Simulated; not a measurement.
# Ba8O6Mo, r2SCAN: a self-consistent calculation at fixed positions

Program: an electronic-structure code (development build), plane waves with its own PAW datasets. The system is an isolated atom, molecule or cluster in a periodic box.

## Input

Lengths are in Å, energies in eV and positions fractional. Keys for the starting density, mixing and convergence are left out.

```yaml
crystal:
  lattice:
    - [12.798491, 0.0, 0.0]
    - [0.0, 13.589338, 0.0]
    - [0.0, 0.0, 13.927614]
  atoms:
    - { symbol: Ba, position: [0.570469525, 0.489147554, 0.731244257] }
    - { symbol: Ba, position: [0.409169243, 0.275445812, 0.430595945] }
    - { symbol: Ba, position: [0.309314702, 0.675043867, 0.472522961] }
    - { symbol: O, position: [0.365399655, 0.477410731, 0.457467708] }
    - { symbol: O, position: [0.443772364, 0.579729066, 0.60035115] }
    - { symbol: O, position: [0.634859777, 0.523178645, 0.547268541] }
    - { symbol: O, position: [0.556474155, 0.43047548, 0.40274079] }
    - { symbol: O, position: [0.494363218, 0.393474895, 0.575193686] }
    - { symbol: O, position: [0.512389856, 0.615194961, 0.420928128] }
    - { symbol: Ba, position: [0.292466231, 0.438761737, 0.633571255] }
    - { symbol: Ba, position: [0.707533769, 0.569443259, 0.366981042] }
    - { symbol: Mo, position: [0.500009707, 0.506563465, 0.501751069] }
    - { symbol: Ba, position: [0.690833428, 0.333656966, 0.525145308] }
    - { symbol: Ba, position: [0.589451613, 0.724554188, 0.573499723] }
    - { symbol: Ba, position: [0.429918938, 0.511042164, 0.268755743] }
kpoints:
  mp_grid: { grid: [1, 1, 1], shift: [0.0, 0.0, 0.0] }
magnetization:
  spin_polarized: false
scf:
  occupations: { method: fermi_dirac }
  lower_state_search: "off"
hamiltonian:
  pseudopotentials: { kind: paw }
  xc: r2scan
basis:
  ecutwfc: 500
```

## Result

- Free energy: -56098.5220 eV per cell, -3739.9015 eV per atom (its zero depends on the PAW datasets)
- Energy extrapolated to zero smearing: -56098.1676 eV per cell
- Valence electrons: 130
- k-points at the start of the run: 1
- Spin: not polarised

Electrons near each atom are the smooth valence density's integral over a sphere (radii in Å: Ba 1.40, O 0.95, Mo 1.40). The spheres may overlap, only waves up to 11 Å⁻¹ are summed, and the values aren't ionic charges.

| Atom | Electrons |
|---|---|
| Ba 1 | 7.34 |
| Ba 2 | 7.31 |
| Ba 3 | 7.32 |
| O 4 | 5.77 |
| O 5 | 5.79 |
| O 6 | 5.79 |
| O 7 | 5.78 |
| O 8 | 5.80 |
| O 9 | 5.78 |
| Ba 10 | 7.33 |
| Ba 11 | 7.34 |
| Mo 12 | 14.67 |
| Ba 13 | 7.33 |
| Ba 14 | 7.33 |
| Ba 15 | 7.33 |

Long-wave Fourier components of the smooth valence density, as its integral over the cell times exp(-iG·r), in electrons:

| h k l | d, Å | Re | Im |
|---|---|---|---|
| 0 0 1 | 13.928 | -95.1 | 0.39 |
| 0 1 0 | 13.589 | -92.6 | 1.86 |
| 1 0 0 | 12.799 | -88.3 | 0.21 |
| 0 1 1 | 9.726 | 65.9 | -1.86 |
| 0 1 -1 | 9.726 | 63.3 | -0.90 |
| 1 0 1 | 9.424 | 63.0 | -0.50 |
| 1 0 -1 | 9.424 | 65.6 | 0.20 |
| 1 1 0 | 9.317 | 63.7 | -1.83 |
| 1 -1 0 | 9.317 | 65.7 | 0.85 |
| 1 1 1 | 7.744 | -45.5 | 1.96 |
| 1 1 -1 | 7.744 | -46.5 | 0.98 |
| 1 -1 1 | 7.744 | -47.9 | -0.45 |
| 1 -1 -1 | 7.744 | -39.8 | -0.69 |
| 0 0 2 | 6.964 | 40.0 | -0.52 |

This state isn't known to be the ground state.
